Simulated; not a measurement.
# K2Zn2Sb2, r2SCAN: a self-consistent calculation at fixed positions

Program: an electronic-structure code (development build), plane waves with its own PAW datasets. The cell is strained, with displaced atoms. It was generated, and needn't be a real material.

## Input

Lengths are in Å, energies in eV and positions fractional. Keys for the starting density, mixing and convergence are left out.

```yaml
crystal:
  lattice:
    - [4.508118, 0.000333, 0.013691]
    - [-2.253771, 3.905159, -0.030016]
    - [0.031664, -0.061879, 10.434618]
  atoms:
    - { symbol: K, position: [0.999425, 0.011642, 0.997889] }
    - { symbol: K, position: [0.995666, 0.022582, 0.495494] }
    - { symbol: Zn, position: [0.357623, 0.636985, 0.745744] }
    - { symbol: Zn, position: [0.660594, 0.33214, 0.247667] }
    - { symbol: Sb, position: [0.351751, 0.65303, 0.252816] }
    - { symbol: Sb, position: [0.682501, 0.294828, 0.757137] }
kpoints:
  mp_grid: { grid: [5, 5, 2], shift: [0.0, 0.0, 0.5] }
magnetization:
  spin_polarized: false
scf:
  occupations: { method: fermi_dirac }
  lower_state_search: "off"
hamiltonian:
  pseudopotentials: { kind: paw }
  xc: r2scan
basis:
  ecutwfc: 500
```

## Result

- Free energy: -22737.4584 eV per cell, -3789.5764 eV per atom (its zero depends on the PAW datasets)
- Energy extrapolated to zero smearing: -22737.4577 eV per cell
- Valence electrons: 72
- k-points at the start of the run: 25
- Spin: not polarised

Electrons near each atom are the smooth valence density's integral over a sphere (radii in Å: K 1.40, Zn 1.40, Sb 1.40). The spheres may overlap, only waves up to 11 Å⁻¹ are summed, and the values aren't ionic charges.

| Atom | Electrons |
|---|---|
| K 1 | 7.85 |
| K 2 | 7.84 |
| Zn 3 | 11.24 |
| Zn 4 | 11.26 |
| Sb 5 | 13.26 |
| Sb 6 | 13.25 |

Long-wave Fourier components of the smooth valence density, as the integral over the cell of the density times exp(-iG·r), in electrons:

| h k l | d, Å | Re | Im |
|---|---|---|---|
| 0 0 1 | 10.434 | 0.25 | -0.14 |
| 0 0 2 | 5.217 | -31.5 | 1.27 |
| 0 1 0 | 3.905 | -7.93 | -3.91 |
| 1 0 0 | 3.905 | -9.69 | 2.00 |
| 1 -1 0 | 3.904 | -5.77 | 5.74 |
| 0 1 -1 | 3.672 | -3.29 | -2.01 |
| 1 -1 1 | 3.670 | -0.90 | -3.40 |
| 1 0 -1 | 3.658 | 2.71 | -0.23 |
| 1 0 1 | 3.656 | -2.70 | 1.72 |
| 0 1 1 | 3.643 | 3.46 | 0.99 |
| 1 -1 -1 | 3.643 | 0.44 | 0.62 |
| 0 0 3 | 3.478 | -0.45 | -0.16 |
| 0 1 -2 | 3.144 | 27.5 | 0.69 |
| 1 -1 2 | 3.143 | 26.4 | -2.50 |

This state isn't known to be the ground state.
